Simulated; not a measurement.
# Ir4Cm2, r2SCAN with spin-orbit coupling: a self-consistent calculation at fixed positions

Program: an electronic-structure code (development build), plane waves with its own PAW datasets. The cell is strained, with displaced atoms. It was generated, and needn't be a real material.

## Input

Lengths are in Å, energies in eV and positions fractional. Keys for the starting density, mixing and convergence are left out.

```yaml
crystal:
  lattice:
    - [-0.034774, 3.778811, 3.830053]
    - [3.789204, 0.021736, 3.773543]
    - [3.815657, 3.748755, -0.004717]
  atoms:
    - { symbol: Ir, position: [0.612862, 0.609153, 0.646253], spin: 1, spin_axis: [0.71333, 0.70083, -0.00088] }
    - { symbol: Ir, position: [0.126178, 0.628219, 0.608779], spin: 1, spin_axis: [0.71333, 0.70083, -0.00088] }
    - { symbol: Ir, position: [0.627286, 0.616768, 0.134063], spin: 1, spin_axis: [0.71333, 0.70083, -0.00088] }
    - { symbol: Ir, position: [0.625499, 0.12649, 0.631267], spin: 1, spin_axis: [0.71333, 0.70083, -0.00088] }
    - { symbol: Cm, position: [0.015617, 0.994789, 0.992742], spin: 7, spin_axis: [0.71333, 0.70083, -0.00088] }
    - { symbol: Cm, position: [0.241097, 0.262354, 0.242029], spin: 7, spin_axis: [0.71333, 0.70083, -0.00088] }
kpoints:
  mp_grid: { grid: [4, 4, 4], shift: [0.5, 0.0, 0.5] }
magnetization:
  noncollinear: true
  spin_orbit: true
scf:
  occupations: { method: fermi_dirac }
hamiltonian:
  pseudopotentials: { kind: paw_fr }
  xc: r2scan
basis:
  ecutwfc: 500
```

## Result

- Free energy: -80049.3669 eV per cell, -13341.5612 eV per atom (its zero depends on the PAW datasets)
- Energy extrapolated to zero smearing: -80049.2980 eV per cell
- Valence electrons: 104
- k-points at the start of the run: 64
- Spin: spinor wavefunctions
- Total spin moment of the cell: about (9.6, 9.5, 0.0) μB

Electrons near each atom are the smooth valence density's integral over a sphere (radii in Å: Ir 1.40, Cm 1.40). The spheres may overlap, only waves up to 11 Å⁻¹ are summed, and the values aren't ionic charges. The spin moments are the program's own, under a smooth weight round each atom that overlaps its neighbours', so an atom can show some of a neighbour's spin and they needn't add up to the total.

| Atom | Electrons | Spin moment (x, y, z), μB |
|---|---|---|
| Ir 1 | 16.17 | -0.05, -0.05, 0.00 |
| Ir 2 | 16.16 | -0.05, -0.05, 0.00 |
| Ir 3 | 16.16 | -0.06, -0.06, 0.00 |
| Ir 4 | 16.17 | -0.06, -0.06, 0.00 |
| Cm 5 | 15.44 | 4.31, 4.24, -0.01 |
| Cm 6 | 15.45 | 4.31, 4.24, -0.01 |

Long-wave Fourier components of the smooth valence density, as its integral over the cell times exp(-iG·r), in electrons:

| h k l | d, Å | Re | Im |
|---|---|---|---|
| 1 0 0 | 4.425 | -5.54 | 3.71 |
| 0 0 1 | 4.378 | -4.70 | 6.22 |
| 1 1 1 | 4.372 | -6.30 | -5.46 |
| 0 1 0 | 4.338 | -7.83 | 4.69 |
| 0 1 1 | 3.819 | 1.20 | 1.28 |
| 1 1 0 | 3.804 | 3.04 | -0.32 |
| 1 0 1 | 3.753 | -1.43 | -1.90 |
| 1 0 -1 | 2.717 | 16.7 | 1.63 |
| 2 1 1 | 2.690 | 16.7 | -2.74 |
| 1 -1 0 | 2.679 | 16.5 | -0.94 |
| 1 1 2 | 2.674 | 16.5 | 3.11 |
| 1 2 1 | 2.674 | 16.7 | -0.26 |
| 0 1 -1 | 2.653 | 16.1 | -1.43 |
| 1 -1 -1 | 2.313 | 17.3 | 15.1 |

This state isn't known to be the ground state. An open f shell has many self-consistent states, and a run often ends in a higher one.
